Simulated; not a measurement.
# S4C4Pb2N4, PBE: a self-consistent calculation at fixed positions

Program: an electronic-structure code (development build), plane waves with its own PAW datasets. The cell matches entry 2106398 of the Crystallography Open Database, at 1.019 times its volume per atom.

## Input

Lengths are in Å, energies in eV and positions fractional. Keys for the starting density, mixing and convergence are left out.

```yaml
crystal:
  lattice:
    - [4.861273, 3.292845, 0.0]
    - [4.861273, -3.292845, 0.0]
    - [0.343454, 0.0, -8.298471]
  atoms:
    - { symbol: S, position: [0.23562, 0.35094, 0.8282] }
    - { symbol: S, position: [0.64906, 0.76438, 0.6718] }
    - { symbol: S, position: [0.76438, 0.64906, 0.1718] }
    - { symbol: S, position: [0.35094, 0.23562, 0.3282] }
    - { symbol: C, position: [0.51676, 0.24676, 0.89751] }
    - { symbol: C, position: [0.75324, 0.48324, 0.60249] }
    - { symbol: C, position: [0.48324, 0.75324, 0.10249] }
    - { symbol: C, position: [0.24676, 0.51676, 0.39751] }
    - { symbol: Pb, position: [0.11187, 0.88813, 0.75] }
    - { symbol: Pb, position: [0.88813, 0.11187, 0.25] }
    - { symbol: "N", position: [0.7177, 0.1675, 0.94707] }
    - { symbol: "N", position: [0.8325, 0.2823, 0.55293] }
    - { symbol: "N", position: [0.2823, 0.8325, 0.05293] }
    - { symbol: "N", position: [0.1675, 0.7177, 0.44707] }
kpoints:
  mp_grid: { grid: [4, 4, 2], shift: [0.5, 0.5, 0.0] }
magnetization:
  spin_polarized: false
scf:
  occupations: { method: fermi_dirac }
  lower_state_search: "off"
hamiltonian:
  pseudopotentials: { kind: paw }
  xc: pbe
basis:
  ecutwfc: 420
```

## Result

- Free energy: -29959.0995 eV per cell, -2139.9357 eV per atom (its zero depends on the PAW datasets)
- Energy extrapolated to zero smearing: -29959.0995 eV per cell
- Valence electrons: 88
- k-points at the start of the run: 12
- Spin: not polarised

Electrons near each atom are the smooth valence density's integral over a sphere (radii in Å: S 1.32, C 1.06, Pb 1.40, N 1.02). The spheres may overlap, only waves up to 11 Å⁻¹ are summed, and the values aren't ionic charges.

| Atom | Electrons |
|---|---|
| S 1 | 5.62 |
| S 2 | 5.62 |
| S 3 | 5.62 |
| S 4 | 5.62 |
| C 5 | 4.80 |
| C 6 | 4.80 |
| C 7 | 4.80 |
| C 8 | 4.80 |
| Pb 9 | 11.74 |
| Pb 10 | 11.74 |
| N 11 | 5.29 |
| N 12 | 5.29 |
| N 13 | 5.29 |
| N 14 | 5.29 |

Long-wave Fourier components of the smooth valence density, as its integral over the cell times exp(-iG·r), in electrons:

| h k l | d, Å | Re | Im |
|---|---|---|---|
| 0 1 0 | 5.451 | 8.45 | 0.00 |
| 1 0 0 | 5.451 | 8.45 | 0.00 |
| 1 1 0 | 4.857 | 20.2 | 0.00 |
| 0 1 1 | 4.605 | 2.31 | 0.00 |
| 1 0 1 | 4.605 | -2.31 | 0.00 |
| 0 1 -1 | 4.508 | 13.1 | 0.00 |
| 1 0 -1 | 4.508 | -13.1 | 0.00 |
| 0 0 2 | 4.149 | -11.5 | 0.00 |
| 0 1 2 | 3.339 | 2.47 | 0.00 |
| 1 0 2 | 3.339 | 2.47 | 0.00 |
| 1 -1 0 | 3.293 | -3.16 | 0.00 |
| 0 1 -2 | 3.265 | -22.6 | 0.00 |
| 1 0 -2 | 3.265 | -22.6 | 0.00 |
| 1 1 2 | 3.221 | -21.5 | 0.00 |

This state isn't known to be the ground state.
